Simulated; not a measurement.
# YSi2Pt2, a composed functional: a self-consistent calculation at fixed positions

Program: an electronic-structure code (development build), plane waves with its own PAW datasets. The cell is a slab in vacuum. It was generated, and needn't be a real material.

## Input

Lengths are in Å, energies in eV and positions fractional. Keys for the starting density, mixing and convergence are left out.

```yaml
crystal:
  lattice:
    - [5.780336, 0.0, 0.0]
    - [1.555715, -3.931024, 0.0]
    - [0.0, 0.0, 20.13506159]
  atoms:
    - { symbol: "Y", position: [0.877318, 0.014079, 0.49534527] }
    - { symbol: Si, position: [0.220191, 0.394206, 0.42214919] }
    - { symbol: Si, position: [0.463718, 0.779973, 0.57785081] }
    - { symbol: Pt, position: [0.29128, 0.348785, 0.54222092] }
    - { symbol: Pt, position: [0.413157, 0.815842, 0.45086741] }
kpoints:
  mp_grid: { grid: [4, 5, 1], shift: [0.0, 0.0, 0.0] }
magnetization:
  spin_polarized: false
scf:
  occupations: { method: fermi_dirac }
  lower_state_search: "off"
hamiltonian:
  pseudopotentials: { kind: paw }
  xc: { exchange: b88, correlation: pbe }
efield:
  axis: 3
  dipole_correction: true
  amplitude: -0.105
basis:
  ecutwfc: 420
```

## Result

- Free energy: -30267.2603 eV per cell, -6053.4521 eV per atom (its zero depends on the PAW datasets)
- Energy extrapolated to zero smearing: -30267.1921 eV per cell
- Valence electrons: 55
- k-points at the start of the run: 11
- Spin: not polarised

Electrons near each atom are the smooth valence density's integral over a sphere (radii in Å: Y 1.40, Si 1.40, Pt 1.40). The spheres may overlap, only waves up to 11 Å⁻¹ are summed, and the values aren't ionic charges.

| Atom | Electrons |
|---|---|
| Y 1 | 8.67 |
| Si 2 | 3.40 |
| Si 3 | 3.28 |
| Pt 4 | 17.11 |
| Pt 5 | 17.06 |

Long-wave Fourier components of the smooth valence density, as its integral over the cell times exp(-iG·r), in electrons:

| h k l | d, Å | Re | Im |
|---|---|---|---|
| 0 0 1 | 20.135 | -51.7 | -1.04 |
| 0 0 2 | 10.068 | 42.7 | 1.81 |
| 0 0 3 | 6.712 | -30.6 | -2.15 |
| 1 0 0 | 5.375 | -13.1 | -20.2 |
| 1 0 1 | 5.193 | 12.7 | 20.1 |
| 1 0 -1 | 5.193 | 11.3 | 17.4 |
| 0 0 4 | 5.034 | 18.2 | 2.00 |
| 1 0 2 | 4.741 | -10.5 | -17.4 |
| 1 0 -2 | 4.741 | -7.35 | -11.9 |
| 1 0 3 | 4.195 | 7.31 | 13.1 |
| 1 0 -3 | 4.195 | 2.00 | 4.96 |
| 0 0 5 | 4.027 | -7.58 | -1.43 |
| 1 1 0 | 3.938 | -2.99 | 0.64 |
| 0 1 0 | 3.931 | 3.08 | 1.50 |

This state isn't known to be the ground state.
